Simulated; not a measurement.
# Li2CaF8Hf, a composed functional: a self-consistent calculation at fixed positions

Program: an electronic-structure code (development build), plane waves with its own PAW datasets. The cell is strained, with displaced atoms. It was generated, and needn't be a real material.

## Input

Lengths are in Å, energies in eV and positions fractional. Keys for the starting density, mixing and convergence are left out.

```yaml
crystal:
  lattice:
    - [0.009976, 5.274381, 0.029824]
    - [5.329135, 0.009976, -0.031421]
    - [2.701937, 2.611443, -5.39797]
  atoms:
    - { symbol: Li, position: [0.459349, 0.502808, 0.00995] }
    - { symbol: Ca, position: [0.015496, 0.040743, 0.979239] }
    - { symbol: F, position: [0.546696, 0.71538, 0.187843] }
    - { symbol: F, position: [0.367028, 0.688647, 0.823229] }
    - { symbol: F, position: [0.263243, 0.122378, 0.123109] }
    - { symbol: F, position: [0.844689, 0.436428, 0.830977] }
    - { symbol: F, position: [0.995696, 0.612921, 0.337922] }
    - { symbol: F, position: [0.408276, 0.358027, 0.643184] }
    - { symbol: F, position: [0.604847, 0.036827, 0.387302] }
    - { symbol: F, position: [0.965971, 0.028878, 0.646211] }
    - { symbol: Hf, position: [0.241807, 0.81015, 0.470142] }
    - { symbol: Li, position: [0.749196, 0.215839, 0.52314] }
kpoints:
  mp_grid: { grid: [4, 4, 4], shift: [0.5, 0.0, 0.0] }
magnetization:
  spin_polarized: false
scf:
  occupations: { method: fermi_dirac, width: 0.0201 }
  lower_state_search: "off"
hamiltonian:
  pseudopotentials: { kind: paw }
  xc: { exchange: { b88: 0.55, rpbe: 0.45 }, correlation: lyp }
basis:
  ecutwfc: 420
```

## Result

- Free energy: -24475.2461 eV per cell, -2039.6038 eV per atom (its zero depends on the PAW datasets)
- Energy extrapolated to zero smearing: -24475.2461 eV per cell
- Valence electrons: 98
- k-points at the start of the run: 32
- Spin: not polarised

Electrons near each atom are the smooth valence density's integral over a sphere (radii in Å: Li 1.40, Ca 1.40, F 0.96, Hf 1.40). The spheres may overlap, only waves up to 11 Å⁻¹ are summed, and the values aren't ionic charges.

| Atom | Electrons |
|---|---|
| Li 1 | 5.18 |
| Ca 2 | 8.60 |
| F 3 | 6.72 |
| F 4 | 6.76 |
| F 5 | 6.77 |
| F 6 | 6.70 |
| F 7 | 6.70 |
| F 8 | 6.70 |
| F 9 | 6.75 |
| F 10 | 6.75 |
| Hf 11 | 23.68 |
| Li 12 | 3.91 |

Long-wave Fourier components of the smooth valence density, as its integral over the cell times exp(-iG·r), in electrons:

| h k l | d, Å | Re | Im |
|---|---|---|---|
| 0 0 1 | 5.397 | -17.0 | -1.28 |
| 0 1 1 | 4.801 | 3.39 | -23.4 |
| 1 0 0 | 4.760 | 0.98 | -22.2 |
| 0 1 0 | 4.756 | 11.5 | 17.6 |
| 1 0 1 | 4.718 | -1.69 | 16.9 |
| 1 1 1 | 3.756 | -12.8 | 2.45 |
| 1 -1 0 | 3.741 | -10.7 | -4.38 |
| 1 -1 -1 | 3.099 | 28.7 | 0.58 |
| 1 1 2 | 3.083 | 21.1 | 0.61 |
| 1 1 0 | 3.082 | 23.5 | -9.88 |
| 1 -1 1 | 3.051 | 20.5 | 14.9 |
| 0 1 2 | 2.998 | 1.19 | -0.36 |
| 1 0 -1 | 2.988 | 2.85 | 5.58 |
| 0 1 -1 | 2.965 | -16.5 | -5.63 |

This state isn't known to be the ground state.
